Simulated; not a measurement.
# Tl4Sr3, PBE: a self-consistent calculation at fixed positions

Program: an electronic-structure code (development build), plane waves with its own PAW datasets. The cell is a known structure type with other elements put in, then strained and with its atoms displaced. It was generated, and needn't be a real material.

## Input

Lengths are in Å, energies in eV and positions fractional. Keys for the starting density, mixing and convergence are left out.

```yaml
crystal:
  lattice:
    - [4.376228, 0.061469, -0.025453]
    - [-2.13488, 3.736271, -0.006057]
    - [-2.250213, 1.156892, 13.660524]
  atoms:
    - { symbol: Tl, position: [0.698309, 0.265975, 0.137043] }
    - { symbol: Tl, position: [0.355083, 0.735474, 0.862682] }
    - { symbol: Tl, position: [0.11448, 0.859441, 0.460067] }
    - { symbol: Tl, position: [0.880714, 0.168398, 0.567148] }
    - { symbol: Sr, position: [0.030425, 0.024846, 0.993909] }
    - { symbol: Sr, position: [0.430303, 0.550131, 0.3043] }
    - { symbol: Sr, position: [0.560265, 0.43537, 0.706143] }
kpoints:
  mp_grid: { grid: [5, 5, 2], shift: [0.5, 0.5, 0.0] }
magnetization:
  spin_polarized: false
scf:
  occupations: { method: fermi_dirac }
  lower_state_search: "off"
hamiltonian:
  pseudopotentials: { kind: paw }
  xc: pbe
basis:
  ecutwfc: 420
```

## Result

- Free energy: -56409.4200 eV per cell, -8058.4886 eV per atom (its zero depends on the PAW datasets)
- Energy extrapolated to zero smearing: -56409.3182 eV per cell
- Valence electrons: 82
- k-points at the start of the run: 26
- Spin: not polarised

Electrons near each atom are the smooth valence density's integral over a sphere (radii in Å: Tl 1.40, Sr 1.40). The spheres may overlap, only waves up to 11 Å⁻¹ are summed, and the values aren't ionic charges.

| Atom | Electrons |
|---|---|
| Tl 1 | 11.35 |
| Tl 2 | 11.40 |
| Tl 3 | 11.43 |
| Tl 4 | 11.46 |
| Sr 5 | 8.13 |
| Sr 6 | 8.03 |
| Sr 7 | 8.09 |

Long-wave Fourier components of the smooth valence density, as its integral over the cell times exp(-iG·r), in electrons:

| h k l | d, Å | Re | Im |
|---|---|---|---|
| 0 0 1 | 13.653 | -3.52 | 2.60 |
| 0 0 2 | 6.826 | 8.84 | -1.51 |
| 0 0 3 | 4.551 | -8.90 | 2.25 |
| 1 0 0 | 3.808 | -0.25 | 0.14 |
| 1 0 -1 | 3.775 | -11.3 | 1.16 |
| 0 1 0 | 3.753 | 2.90 | -2.25 |
| 1 -1 -1 | 3.724 | 1.22 | 1.18 |
| 0 1 1 | 3.697 | -5.26 | 0.18 |
| 1 -1 0 | 3.674 | -2.05 | 1.69 |
| 1 0 1 | 3.570 | -4.96 | -0.76 |
| 0 1 -1 | 3.546 | 2.92 | -1.12 |
| 1 -1 -2 | 3.517 | 2.84 | -5.65 |
| 1 0 -2 | 3.490 | 0.72 | 1.70 |
| 0 0 4 | 3.413 | -3.00 | -0.81 |

This state isn't known to be the ground state.
